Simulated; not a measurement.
# BiKF6Cs2, r2SCAN: a self-consistent calculation at fixed positions

Program: an electronic-structure code (development build), plane waves with its own PAW datasets. The cell is disordered. It was generated, and needn't be a real material.

## Input

Lengths are in Å, energies in eV and positions fractional. Keys for the starting density, mixing and convergence are left out.

```yaml
crystal:
  lattice:
    - [5.636252, 0.731281, 1.41057]
    - [1.543468, 5.282477, 0.494778]
    - [-1.026407, -0.313621, 7.517998]
  atoms:
    - { symbol: Bi, position: [0.748443, 0.254609, 0.332484] }
    - { symbol: K, position: [0.28009, 0.608779, 0.606037] }
    - { symbol: F, position: [0.499764, 0.03645, 0.45032] }
    - { symbol: F, position: [0.941969, 0.415362, 0.654839] }
    - { symbol: F, position: [0.84717, 0.587161, 0.203388] }
    - { symbol: F, position: [0.844959, 0.797353, 0.454401] }
    - { symbol: F, position: [0.195668, 0.261788, 0.876068] }
    - { symbol: F, position: [0.834534, 0.579747, 0.973947] }
    - { symbol: Cs, position: [0.731545, 0.118277, 0.87231] }
    - { symbol: Cs, position: [0.320457, 0.799832, 0.143244] }
kpoints:
  mp_grid: { grid: [4, 4, 3], shift: [0.0, 0.0, 0.0] }
magnetization:
  spin_polarized: false
scf:
  occupations: { method: fermi_dirac, width: 0.0512 }
  lower_state_search: "off"
hamiltonian:
  pseudopotentials: { kind: paw }
  xc: r2scan
basis:
  ecutwfc: 500
```

## Result

- Free energy: -30180.6656 eV per cell, -3018.0666 eV per atom (its zero depends on the PAW datasets)
- Energy extrapolated to zero smearing: -30180.6299 eV per cell
- Valence electrons: 84
- k-points at the start of the run: 26
- Spin: not polarised

Electrons near each atom are the smooth valence density's integral over a sphere (radii in Å: Bi 1.40, K 1.40, F 0.96, Cs 1.40). The spheres may overlap, only waves up to 11 Å⁻¹ are summed, and the values aren't ionic charges.

| Atom | Electrons |
|---|---|
| Bi 1 | 12.55 |
| K 2 | 7.83 |
| F 3 | 6.66 |
| F 4 | 6.58 |
| F 5 | 6.62 |
| F 6 | 6.63 |
| F 7 | 6.64 |
| F 8 | 6.61 |
| Cs 9 | 6.70 |
| Cs 10 | 6.69 |

Long-wave Fourier components of the smooth valence density, as the integral over the cell of the density times exp(-iG·r), in electrons:

| h k l | d, Å | Re | Im |
|---|---|---|---|
| 0 0 1 | 7.549 | -6.49 | -5.74 |
| 1 0 0 | 5.310 | 8.00 | 17.8 |
| 0 1 0 | 5.037 | -8.76 | -4.13 |
| 1 1 0 | 4.759 | -8.95 | -1.37 |
| 1 0 1 | 4.583 | 18.0 | 1.89 |
| 0 1 -1 | 4.258 | -10.0 | 3.66 |
| 1 1 1 | 4.149 | -6.98 | -17.5 |
| 1 0 -1 | 4.138 | -9.37 | -8.12 |
| 0 1 1 | 4.126 | 1.39 | -5.20 |
| 1 1 -1 | 3.913 | -1.60 | -4.15 |
| 0 0 2 | 3.775 | 4.15 | 8.49 |
| 1 0 2 | 3.247 | -16.8 | -4.76 |
| 1 -1 0 | 3.077 | -16.8 | -4.24 |
| 0 1 -2 | 3.071 | -10.9 | -5.47 |

This state isn't known to be the ground state.
